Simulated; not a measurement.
# Ce2, PBE: a self-consistent calculation at fixed positions

Program: an electronic-structure code (development build), plane waves with its own PAW datasets. The cell matches entry 9008491 of the Crystallography Open Database, at 1.023 times its volume per atom.

## Input

Lengths are in Å, energies in eV and positions fractional. Keys for the starting density, mixing and convergence are left out.

```yaml
crystal:
  lattice:
    - [1.838768, 3.184837, 0.0]
    - [-1.838768, 3.184837, 0.0]
    - [0.0, 0.0, 6.004964]
  atoms:
    - { symbol: Ce, position: [0.33333, 0.33334, 0.25] }
    - { symbol: Ce, position: [0.66666, 0.66667, 0.75] }
kpoints:
  mp_grid: { grid: [6, 6, 3], shift: [0.0, 0.0, 0.5] }
magnetization:
  spin_polarized: false
scf:
  occupations: { method: cold, width: 0.0138 }
  lower_state_search: "off"
hamiltonian:
  pseudopotentials: { kind: paw }
  xc: pbe
basis:
  ecutwfc: 420
```

## Result

- Free energy: -13150.6779 eV per cell, -6575.3390 eV per atom (its zero depends on the PAW datasets)
- Energy extrapolated to zero smearing: -13150.6780 eV per cell
- Valence electrons: 24
- k-points at the start of the run: 14
- Spin: not polarised

Electrons near each atom are the smooth valence density's integral over a sphere (radii in Å: Ce 1.40). The spheres may overlap, only waves up to 11 Å⁻¹ are summed, and the values aren't ionic charges.

| Atom | Electrons |
|---|---|
| Ce 1 | 9.35 |
| Ce 2 | 9.35 |

Long-wave Fourier components of the smooth valence density, as its integral over the cell times exp(-iG·r), in electrons:

| h k l | d, Å | Re | Im |
|---|---|---|---|
| 1 1 0 | 3.185 | -5.00 | 0.00 |
| 0 1 0 | 3.185 | -5.00 | 0.00 |
| 1 0 0 | 3.185 | -5.00 | 0.00 |
| 0 0 2 | 3.002 | -9.02 | 0.00 |
| 1 1 1 | 2.814 | 6.94 | 0.00 |
| 1 1 -1 | 2.814 | -6.94 | 0.00 |
| 0 1 1 | 2.814 | -6.94 | 0.00 |
| 0 1 -1 | 2.814 | 6.94 | 0.00 |
| 1 0 1 | 2.814 | -6.94 | 0.00 |
| 1 0 -1 | 2.814 | 6.94 | 0.00 |
| 0 1 2 | 2.185 | 2.24 | 0.00 |
| 0 1 -2 | 2.185 | 2.24 | 0.00 |
| 1 0 2 | 2.185 | 2.24 | 0.00 |
| 1 0 -2 | 2.185 | 2.24 | 0.00 |

This state isn't known to be the ground state.
